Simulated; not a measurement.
# O2Sb, a composed functional: a self-consistent calculation at fixed positions

Program: an electronic-structure code (development build), plane waves with its own PAW datasets. The system is an isolated atom, molecule or cluster in a periodic box.

## Input

Lengths are in Å, energies in eV and positions fractional. Keys for the starting density, mixing and convergence are left out.

```yaml
crystal:
  lattice:
    - [10.203624, 0.0, 0.0]
    - [0.0, 10.516943, 0.0]
    - [0.0, 0.0, 11.164899]
  atoms:
    - { symbol: O, position: [0.541803971, 0.580753627, 0.403214349], spin: 0.3333 }
    - { symbol: Sb, position: [0.551085711, 0.443449373, 0.491279706], spin: 0.3333 }
    - { symbol: O, position: [0.448914289, 0.419246373, 0.596785651], spin: 0.3333 }
kpoints:
  mp_grid: { grid: [1, 1, 1], shift: [0.0, 0.0, 0.0] }
magnetization:
  spin_polarized: true
scf:
  occupations: { method: gaussian, width: 0.0354 }
hamiltonian:
  pseudopotentials: { kind: paw }
  xc: { exchange: r2scan, correlation: pbe }
basis:
  ecutwfc: 500
```

## Result

- Free energy: -7628.8229 eV per cell, -2542.9410 eV per atom (its zero depends on the PAW datasets)
- Energy extrapolated to zero smearing: -7628.8229 eV per cell
- Valence electrons: 27
- k-points at the start of the run: 1
- Spin: collinear
- Total spin moment of the cell: about 1.0 μB

Electrons near each atom are the smooth valence density's integral over a sphere (radii in Å: O 0.95, Sb 1.40). The spheres may overlap, only waves up to 11 Å⁻¹ are summed, and the values aren't ionic charges. The spin moments are the program's own, from other spheres that don't overlap.

| Atom | Electrons | Spin moment, μB |
|---|---|---|
| O 1 | 5.67 | 0.37 |
| Sb 2 | 14.65 | 0.03 |
| O 3 | 5.91 | 0.20 |

Long-wave Fourier components of the smooth valence density, as its integral over the cell times exp(-iG·r), in electrons:

| h k l | d, Å | Re | Im |
|---|---|---|---|
| 0 0 1 | 11.165 | -23.8 | -0.76 |
| 0 1 0 | 10.517 | -23.5 | -4.74 |
| 1 0 0 | 10.204 | -24.6 | 3.95 |
| 0 1 1 | 7.655 | 24.0 | 5.24 |
| 0 1 -1 | 7.655 | 17.6 | 3.84 |
| 1 0 1 | 7.532 | 24.0 | -3.12 |
| 1 0 -1 | 7.532 | 19.4 | -4.57 |
| 1 1 0 | 7.323 | 21.3 | 0.68 |
| 1 -1 0 | 7.323 | 21.7 | -7.77 |
| 1 1 1 | 6.124 | -23.9 | -1.46 |
| 1 1 -1 | 6.124 | -14.2 | 0.23 |
| 1 -1 1 | 6.124 | -18.0 | 7.03 |
| 1 -1 -1 | 6.124 | -19.9 | 7.99 |
| 0 0 2 | 5.582 | 15.9 | 1.34 |

This state isn't known to be the ground state.
